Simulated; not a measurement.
# N2CaC, HSE06: a self-consistent calculation at fixed positions

Program: an electronic-structure code (development build), plane waves with its own PAW datasets. The cell is strained, with displaced atoms. It was generated, and needn't be a real material.

## Input

Lengths are in Å, energies in eV and positions fractional. Keys for the starting density, mixing and convergence are left out.

```yaml
crystal:
  lattice:
    - [1.315638, -3.716551, 0.00033]
    - [-0.060372, 2.081754, -3.223987]
    - [4.048667, 3.614579, 0.040039]
  atoms:
    - { symbol: "N", position: [0.433982, 0.58223, 0.27161] }
    - { symbol: "N", position: [0.583779, 0.425767, 0.73281] }
    - { symbol: Ca, position: [0.987736, 0.98886, 0.006268] }
    - { symbol: C, position: [0.492306, 0.493111, 0.494288] }
kpoints:
  mp_grid: { grid: [3, 4, 2], shift: [0, 0, 0] }
magnetization:
  spin_polarized: false
scf:
  occupations: { method: fermi_dirac }
hamiltonian:
  pseudopotentials: { kind: paw }
  xc: hse06
basis:
  ecutwfc: 420
```

## Result

The hybrid ran on the mesh above. Its free energy and density were then corrected to a 6×6×4 mesh, by adding the change that a PBE run showed between the two meshes.

- Free energy: -2838.7075 eV per cell, -709.6769 eV per atom (its zero depends on the PAW datasets)
- Valence electrons: 24
- k-points at the start of the run: 14
- Spin: not polarised

Electrons near each atom are the smooth valence density's integral over a sphere (radii in Å: N 1.02, Ca 1.40, C 1.06). The spheres may overlap, only waves up to 11 Å⁻¹ are summed, and the values aren't ionic charges.

| Atom | Electrons |
|---|---|
| N 1 | 5.66 |
| N 2 | 5.48 |
| Ca 3 | 8.33 |
| C 4 | 5.93 |

Long-wave Fourier components of the smooth valence density, as the integral over the cell of the density times exp(-iG·r), in electrons:

| h k l | d, Å | Re | Im |
|---|---|---|---|
| 0 0 1 | 4.935 | 3.50 | -0.34 |
| 1 -1 -1 | 3.299 | -3.10 | 0.48 |
| 1 0 0 | 3.268 | -3.13 | 0.72 |
| 0 1 0 | 3.229 | -3.03 | 0.50 |
| 1 0 -1 | 3.107 | 12.0 | 0.51 |
| 1 -1 0 | 3.082 | 12.1 | -0.06 |
| 0 1 1 | 2.967 | 11.7 | 0.19 |
| 0 1 -1 | 2.497 | 4.28 | 0.52 |
| 1 -1 -2 | 2.495 | 4.29 | 0.27 |
| 0 0 2 | 2.467 | 0.60 | -0.08 |
| 1 0 1 | 2.456 | 4.33 | 0.48 |
| 1 0 -2 | 2.260 | 6.72 | 0.64 |
| 1 -1 1 | 2.232 | 6.60 | -0.42 |
| 0 1 2 | 2.165 | 6.32 | -0.43 |

This state isn't known to be the ground state.
